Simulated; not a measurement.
# K4O4, r2SCAN: a self-consistent calculation at fixed positions

Program: an electronic-structure code (development build), plane waves with its own PAW datasets. The cell is strained, with displaced atoms. It was generated, and needn't be a real material.

## Input

Lengths are in Å, energies in eV and positions fractional. Keys for the starting density, mixing and convergence are left out.

```yaml
crystal:
  lattice:
    - [3.338894, 3.487931, 0.023088]
    - [3.319567, -3.469336, 0.007083]
    - [-0.02902, -0.014811, -6.39987]
  atoms:
    - { symbol: K, position: [0.423414, 0.092557, 0.758623] }
    - { symbol: K, position: [0.09173, 0.407635, 0.250192] }
    - { symbol: K, position: [0.572766, 0.889112, 0.236432] }
    - { symbol: K, position: [0.963832, 0.609823, 0.742837] }
    - { symbol: O, position: [0.092937, 0.932605, 0.065814] }
    - { symbol: O, position: [0.415877, 0.566249, 0.597484] }
    - { symbol: O, position: [0.931542, 0.079703, 0.934361] }
    - { symbol: O, position: [0.582605, 0.408224, 0.450086] }
kpoints:
  mp_grid: { grid: [4, 4, 3], shift: [0.5, 0.0, 0.5] }
magnetization:
  spin_polarized: false
scf:
  occupations: { method: fermi_dirac, width: 0.0101 }
  lower_state_search: "off"
hamiltonian:
  pseudopotentials: { kind: paw }
  xc: r2scan
basis:
  ecutwfc: 500
```

## Result

- Free energy: -8442.7726 eV per cell, -1055.3466 eV per atom (its zero depends on the PAW datasets)
- Energy extrapolated to zero smearing: -8442.7726 eV per cell
- Valence electrons: 60
- k-points at the start of the run: 24
- Spin: not polarised

Electrons near each atom are the smooth valence density's integral over a sphere (radii in Å: K 1.40, O 0.95). The spheres may overlap, only waves up to 11 Å⁻¹ are summed, and the values aren't ionic charges.

| Atom | Electrons |
|---|---|
| K 1 | 7.94 |
| K 2 | 7.90 |
| K 3 | 7.89 |
| K 4 | 7.94 |
| O 5 | 5.86 |
| O 6 | 5.69 |
| O 7 | 5.86 |
| O 8 | 5.68 |

Long-wave Fourier components of the smooth valence density, as the integral over the cell of the density times exp(-iG·r), in electrons:

| h k l | d, Å | Re | Im |
|---|---|---|---|
| 0 0 1 | 6.400 | 1.06 | 1.60 |
| 1 0 0 | 4.824 | 0.25 | -3.14 |
| 0 1 0 | 4.797 | 0.16 | 0.08 |
| 1 0 -1 | 3.870 | 13.9 | -0.78 |
| 0 1 -1 | 3.845 | 17.4 | 1.22 |
| 1 0 1 | 3.834 | 16.0 | -1.06 |
| 0 1 1 | 3.832 | 17.0 | 0.03 |
| 1 -1 0 | 3.479 | -0.58 | 0.32 |
| 1 1 0 | 3.329 | -2.57 | 1.40 |
| 0 0 2 | 3.200 | -9.92 | -2.41 |
| 1 -1 -1 | 3.062 | -11.0 | 1.50 |
| 1 -1 1 | 3.050 | 11.7 | 0.48 |
| 1 1 -1 | 2.964 | 4.07 | -3.30 |
| 1 1 1 | 2.942 | -4.49 | -0.20 |

This state isn't known to be the ground state.
